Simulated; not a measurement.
# Pd3Tb, a composed functional: a self-consistent calculation at fixed positions

Program: an electronic-structure code (development build), plane waves with its own PAW datasets. The cell is a known structure type with other elements put in, at an estimated volume. It was generated, and needn't be a real material.

## Input

Lengths are in Å, energies in eV and positions fractional. Keys for the starting density, mixing and convergence are left out.

```yaml
crystal:
  lattice:
    - [4.079087, 0.0, 0.0]
    - [0.0, 4.079087, 0.0]
    - [0.0, 0.0, 4.079087]
  atoms:
    - { symbol: Pd, position: [0.0, 0.5, 0.5] }
    - { symbol: Pd, position: [0.5, 0.0, 0.5] }
    - { symbol: Pd, position: [0.5, 0.5, 0.0] }
    - { symbol: Tb, position: [0.0, 0.0, 0.0] }
kpoints:
  mp_grid: { grid: [5, 5, 5], shift: [0.0, 0.0, 0.0] }
magnetization:
  spin_polarized: false
scf:
  occupations: { method: fermi_dirac, width: 0.093 }
  lower_state_search: "off"
hamiltonian:
  pseudopotentials: { kind: paw }
  xc: { exchange: { pbe: 0.13, slater: 0.87 }, correlation: lyp }
basis:
  ecutwfc: 420
```

## Result

- Free energy: -30125.3973 eV per cell, -7531.3493 eV per atom (its zero depends on the PAW datasets)
- Energy extrapolated to zero smearing: -30124.9841 eV per cell
- Valence electrons: 73
- k-points at the start of the run: 10
- Spin: not polarised

Electrons near each atom are the smooth valence density's integral over a sphere (radii in Å: Pd 1.40, Tb 1.40). The spheres may overlap, only waves up to 11 Å⁻¹ are summed, and the values aren't ionic charges.

| Atom | Electrons |
|---|---|
| Pd 1 | 17.34 |
| Pd 2 | 17.34 |
| Pd 3 | 17.34 |
| Tb 4 | 17.08 |

Long-wave Fourier components of the smooth valence density, as its integral over the cell times exp(-iG·r), in electrons:

| h k l | d, Å | Re | Im |
|---|---|---|---|
| 0 0 1 | 4.079 | 0.03 | 0.00 |
| 0 1 0 | 4.079 | 0.03 | 0.00 |
| 1 0 0 | 4.079 | 0.03 | 0.00 |
| 1 1 1 | 2.355 | 36.8 | 0.00 |
| 1 1 -1 | 2.355 | 36.8 | 0.00 |
| 1 -1 1 | 2.355 | 36.8 | 0.00 |
| 1 -1 -1 | 2.355 | 36.8 | 0.00 |
| 0 0 2 | 2.039 | 30.6 | 0.00 |
| 0 2 0 | 2.039 | 30.6 | 0.00 |
| 2 0 0 | 2.039 | 30.6 | 0.00 |
| 0 1 2 | 1.824 | 0.33 | 0.00 |
| 0 1 -2 | 1.824 | 0.33 | 0.00 |
| 0 2 1 | 1.824 | 0.33 | 0.00 |
| 0 2 -1 | 1.824 | 0.33 | 0.00 |

This state isn't known to be the ground state.
